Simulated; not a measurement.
# Sc3Ag3Sn3, PBE: a self-consistent calculation at fixed positions

Program: an electronic-structure code (development build), plane waves with its own PAW datasets. The cell is strained, with displaced atoms. It was generated, and needn't be a real material.

## Input

Lengths are in Å, energies in eV and positions fractional. Keys for the starting density, mixing and convergence are left out.

```yaml
crystal:
  lattice:
    - [3.736778, 6.099383, -0.047282]
    - [-3.304022, 5.849531, -0.137596]
    - [0.055334, -0.065397, 4.317424]
  atoms:
    - { symbol: Sc, position: [0.573706, 0.441988, 0.468828] }
    - { symbol: Sc, position: [0.442609, 0.982038, 0.515966] }
    - { symbol: Sc, position: [0.955579, 0.636399, 0.467675] }
    - { symbol: Ag, position: [0.237412, 0.726701, 0.010314] }
    - { symbol: Ag, position: [0.765961, 0.037206, 0.996534] }
    - { symbol: Ag, position: [0.006279, 0.233235, 0.95529] }
    - { symbol: Sn, position: [0.678278, 0.635183, 0.001133] }
    - { symbol: Sn, position: [0.335391, 0.333295, 0.944376] }
    - { symbol: Sn, position: [0.011804, 0.989766, 0.473528] }
kpoints:
  mp_grid: { grid: [3, 3, 4], shift: [0.5, 0.5, 0.0] }
magnetization:
  spin_polarized: false
scf:
  occupations: { method: fermi_dirac }
  lower_state_search: "off"
hamiltonian:
  pseudopotentials: { kind: paw }
  xc: pbe
basis:
  ecutwfc: 420
```

## Result

- Free energy: -47253.4511 eV per cell, -5250.3835 eV per atom (its zero depends on the PAW datasets)
- Energy extrapolated to zero smearing: -47253.4067 eV per cell
- Valence electrons: 132
- k-points at the start of the run: 19
- Spin: not polarised

Electrons near each atom are the smooth valence density's integral over a sphere (radii in Å: Sc 1.40, Ag 1.40, Sn 1.40). The spheres may overlap, only waves up to 11 Å⁻¹ are summed, and the values aren't ionic charges.

| Atom | Electrons |
|---|---|
| Sc 1 | 9.56 |
| Sc 2 | 9.49 |
| Sc 3 | 9.58 |
| Ag 4 | 18.38 |
| Ag 5 | 18.27 |
| Ag 6 | 18.33 |
| Sn 7 | 12.59 |
| Sn 8 | 12.60 |
| Sn 9 | 12.64 |

Long-wave Fourier components of the smooth valence density, as the integral over the cell of the density times exp(-iG·r), in electrons:

| h k l | d, Å | Re | Im |
|---|---|---|---|
| 1 0 0 | 6.253 | 12.6 | 2.37 |
| 1 1 0 | 5.961 | 17.8 | 2.12 |
| 0 1 0 | 5.870 | 8.29 | 0.12 |
| 0 0 1 | 4.315 | 31.6 | 3.00 |
| 2 1 0 | 3.571 | 11.8 | -10.8 |
| 1 0 1 | 3.564 | 7.42 | -1.69 |
| 1 1 -1 | 3.550 | 5.34 | 6.64 |
| 0 1 -1 | 3.542 | -10.9 | -8.36 |
| 1 0 -1 | 3.539 | 1.52 | -1.42 |
| 1 -1 0 | 3.513 | 8.67 | 11.2 |
| 1 1 1 | 3.443 | 9.09 | -2.22 |
| 0 1 1 | 3.414 | 5.66 | -6.70 |
| 1 2 0 | 3.357 | 3.89 | 12.6 |
| 2 0 0 | 3.127 | 0.76 | 1.60 |

This state isn't known to be the ground state.
